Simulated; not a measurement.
# AuLu, a composed functional: a self-consistent calculation at fixed positions

Program: an electronic-structure code (development build), plane waves with its own PAW datasets. The cell is strained, with displaced atoms. It was generated, and needn't be a real material.

## Input

Lengths are in Å, energies in eV and positions fractional. Keys for the starting density, mixing and convergence are left out.

```yaml
crystal:
  lattice:
    - [3.550461, -0.001764, 0.009601]
    - [-0.001764, 3.557637, -0.021726]
    - [0.009601, -0.021726, 3.589453]
  atoms:
    - { symbol: Au, position: [0.035495, 0.007799, 0.994367] }
    - { symbol: Lu, position: [0.548381, 0.475777, 0.529047] }
kpoints:
  mp_grid: { grid: [5, 5, 5], shift: [0.0, 0.0, 0.5] }
magnetization:
  spin_polarized: false
scf:
  occupations: { method: fermi_dirac }
  lower_state_search: "off"
hamiltonian:
  pseudopotentials: { kind: paw }
  xc:
    exchange: { pbe: { weight: 1.0, kappa: 1.111, mu: 0.2508 } }
    correlation: pbe
basis:
  ecutwfc: 420
```

## Result

- Free energy: -27993.5307 eV per cell, -13996.7653 eV per atom (its zero depends on the PAW datasets)
- Energy extrapolated to zero smearing: -27993.5165 eV per cell
- Valence electrons: 44
- k-points at the start of the run: 63
- Spin: not polarised

Electrons near each atom are the smooth valence density's integral over a sphere (radii in Å: Au 1.40, Lu 1.40). The spheres may overlap, only waves up to 11 Å⁻¹ are summed, and the values aren't ionic charges.

| Atom | Electrons |
|---|---|
| Au 1 | 17.91 |
| Lu 2 | 22.80 |

Long-wave Fourier components of the smooth valence density, as its integral over the cell times exp(-iG·r), in electrons:

| h k l | d, Å | Re | Im |
|---|---|---|---|
| 0 0 1 | 3.589 | -5.02 | 3.91 |
| 0 1 0 | 3.557 | -5.14 | -3.52 |
| 1 0 0 | 3.550 | -4.81 | 2.65 |
| 0 1 -1 | 2.542 | 24.4 | 4.21 |
| 1 0 1 | 2.531 | 23.2 | -9.00 |
| 1 0 -1 | 2.517 | 24.6 | -4.35 |
| 1 -1 0 | 2.514 | 23.3 | -8.41 |
| 1 1 0 | 2.512 | 24.4 | -4.92 |
| 0 1 1 | 2.511 | 25.0 | -0.59 |
| 1 -1 1 | 2.071 | -3.21 | 6.78 |
| 1 1 -1 | 2.063 | -6.04 | -2.61 |
| 1 1 1 | 2.053 | -5.19 | 2.55 |
| 1 -1 -1 | 2.047 | -5.37 | 1.99 |
| 0 0 2 | 1.795 | 16.1 | -3.54 |

This state isn't known to be the ground state.
